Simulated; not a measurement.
# Sb6O4Li2, r2SCAN: a self-consistent calculation at fixed positions

Program: an electronic-structure code (development build), plane waves with its own PAW datasets. The cell is a known structure type with other elements put in, at an estimated volume, with no exact symmetry. It was generated, and needn't be a real material.

## Input

Lengths are in Å, energies in eV and positions fractional. Keys for the starting density, mixing and convergence are left out.

```yaml
crystal:
  lattice:
    - [-0.01169316, 0.00871306, 6.31468047]
    - [6.64107524, 0.00261649, -0.01226824]
    - [3.32856247, 5.48136229, -3.1558655]
  atoms:
    - { symbol: Sb, position: [0.516479, 0.978182, 0.515769] }
    - { symbol: Sb, position: [0.005202, 0.964132, 0.500792] }
    - { symbol: Sb, position: [0.985191, 0.503877, 0.495456] }
    - { symbol: Sb, position: [0.516146, 0.493289, 0.499244] }
    - { symbol: O, position: [0.109441, 0.237726, 0.187962] }
    - { symbol: O, position: [0.907925, 0.76676, 0.818015] }
    - { symbol: O, position: [0.408275, 0.385112, 0.820308] }
    - { symbol: O, position: [0.590388, 0.57891, 0.185526] }
    - { symbol: Sb, position: [0.978883, 0.019987, 0.974431] }
    - { symbol: Sb, position: [0.519357, 0.98562, 0.99116] }
    - { symbol: Li, position: [0.2639, 0.497343, 0.006919] }
    - { symbol: Li, position: [0.763934, 0.491583, 0.01289] }
kpoints:
  mp_grid: { grid: [4, 3, 4], shift: [0.5, 0.0, 0.5] }
magnetization:
  spin_polarized: false
scf:
  occupations: { method: cold, width: 0.0683 }
  lower_state_search: "off"
hamiltonian:
  pseudopotentials: { kind: paw }
  xc: r2scan
basis:
  ecutwfc: 500
```

## Result

- Free energy: -41676.4161 eV per cell, -3473.0347 eV per atom (its zero depends on the PAW datasets)
- Energy extrapolated to zero smearing: -41676.4161 eV per cell
- Valence electrons: 120
- k-points at the start of the run: 24
- Spin: not polarised

Electrons near each atom are the smooth valence density's integral over a sphere (radii in Å: Sb 1.40, O 0.95, Li 1.40). The spheres may overlap, only waves up to 11 Å⁻¹ are summed, and the values aren't ionic charges.

| Atom | Electrons |
|---|---|
| Sb 1 | 12.91 |
| Sb 2 | 12.90 |
| Sb 3 | 12.92 |
| Sb 4 | 12.92 |
| O 5 | 5.54 |
| O 6 | 5.59 |
| O 7 | 5.56 |
| O 8 | 5.62 |
| Sb 9 | 12.89 |
| Sb 10 | 12.93 |
| Li 11 | 2.77 |
| Li 12 | 2.69 |

Long-wave Fourier components of the smooth valence density, as its integral over the cell times exp(-iG·r), in electrons:

| h k l | d, Å | Re | Im |
|---|---|---|---|
| 0 1 1 | 5.683 | 12.5 | 0.31 |
| 0 1 0 | 5.679 | 11.4 | 2.55 |
| 0 0 1 | 5.484 | -11.1 | 3.04 |
| 1 0 0 | 5.479 | -0.33 | 5.81 |
| 1 0 -1 | 5.466 | 0.34 | -0.54 |
| 1 -1 -1 | 4.585 | 0.15 | 7.85 |
| 1 1 0 | 4.568 | -1.60 | 1.63 |
| 1 -1 0 | 3.520 | 15.7 | 0.60 |
| 1 -1 -2 | 3.515 | -16.1 | -1.13 |
| 1 1 1 | 3.514 | -16.2 | 0.65 |
| 1 1 -1 | 3.505 | 15.3 | 0.74 |
| 0 2 1 | 3.321 | -25.9 | -6.07 |
| 0 1 2 | 3.204 | 15.8 | 5.78 |
| 0 1 -1 | 3.202 | 15.8 | -8.13 |

This state isn't known to be the ground state.
